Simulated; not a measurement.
# Bi4S4Br4, LDA: a self-consistent calculation at fixed positions

Program: an electronic-structure code (development build), plane waves with its own PAW datasets. The cell is a slab in vacuum. It was generated, and needn't be a real material.

## Input

Lengths are in Å, energies in eV and positions fractional. Keys for the starting density, mixing and convergence are left out.

```yaml
crystal:
  lattice:
    - [7.811045, 0.0, 0.0]
    - [0.187018, -9.581958, 0.0]
    - [0.0, 0.0, 19.13561893]
  atoms:
    - { symbol: Bi, position: [0.889175, 0.133901, 0.55374104] }
    - { symbol: Bi, position: [0.138709, 0.869681, 0.45098834] }
    - { symbol: Bi, position: [0.389245, 0.365316, 0.55531128] }
    - { symbol: Bi, position: [0.629602, 0.635238, 0.45418897] }
    - { symbol: S, position: [0.218375, 0.025586, 0.55580219] }
    - { symbol: S, position: [0.805922, 0.952623, 0.45138384] }
    - { symbol: S, position: [0.738595, 0.452721, 0.55246743] }
    - { symbol: S, position: [0.325885, 0.538965, 0.44419781] }
    - { symbol: Br, position: [0.541764, 0.808248, 0.55414138] }
    - { symbol: Br, position: [0.491679, 0.181378, 0.45249912] }
    - { symbol: Br, position: [0.05085, 0.668438, 0.55575587] }
    - { symbol: Br, position: [0.995412, 0.315179, 0.45146405] }
kpoints:
  mp_grid: { grid: [3, 2, 1], shift: [0.0, 0.5, 0.0] }
magnetization:
  spin_polarized: false
scf:
  occupations: { method: cold, width: 0.0249 }
  lower_state_search: "off"
hamiltonian:
  pseudopotentials: { kind: paw }
  xc: lda
efield:
  axis: 3
  dipole_correction: true
  amplitude: -0.293
basis:
  ecutwfc: 420
```

## Result

- Free energy: -62597.0396 eV per cell, -5216.4200 eV per atom (its zero depends on the PAW datasets)
- Energy extrapolated to zero smearing: -62597.0396 eV per cell
- Valence electrons: 112
- k-points at the start of the run: 3
- Spin: not polarised

Electrons near each atom are the smooth valence density's integral over a sphere (radii in Å: Bi 1.40, S 1.32, Br 1.40). The spheres may overlap, only waves up to 11 Å⁻¹ are summed, and the values aren't ionic charges.

| Atom | Electrons |
|---|---|
| Bi 1 | 12.62 |
| Bi 2 | 12.64 |
| Bi 3 | 12.60 |
| Bi 4 | 12.71 |
| S 5 | 5.13 |
| S 6 | 5.10 |
| S 7 | 5.07 |
| S 8 | 5.14 |
| Br 9 | 6.04 |
| Br 10 | 5.97 |
| Br 11 | 5.96 |
| Br 12 | 5.98 |

Long-wave Fourier components of the smooth valence density, as its integral over the cell times exp(-iG·r), in electrons:

| h k l | d, Å | Re | Im |
|---|---|---|---|
| 0 0 1 | 19.136 | -104 | 2.09 |
| 0 1 0 | 9.582 | -0.32 | 0.18 |
| 0 0 2 | 9.568 | 82.4 | -3.30 |
| 0 1 1 | 8.568 | 6.97 | -0.56 |
| 0 1 -1 | 8.568 | -6.48 | -0.02 |
| 1 0 0 | 7.810 | -0.56 | -0.59 |
| 1 0 1 | 7.231 | 0.35 | 0.80 |
| 1 0 -1 | 7.231 | 0.76 | -0.07 |
| 0 1 2 | 6.771 | -12.4 | 1.07 |
| 0 1 -2 | 6.771 | 12.3 | 0.09 |
| 0 0 3 | 6.378 | -52.8 | 3.17 |
| 1 1 0 | 6.112 | 20.2 | -2.56 |
| 1 0 2 | 6.050 | -0.19 | -0.56 |
| 1 0 -2 | 6.050 | -0.89 | 1.00 |

This state isn't known to be the ground state.
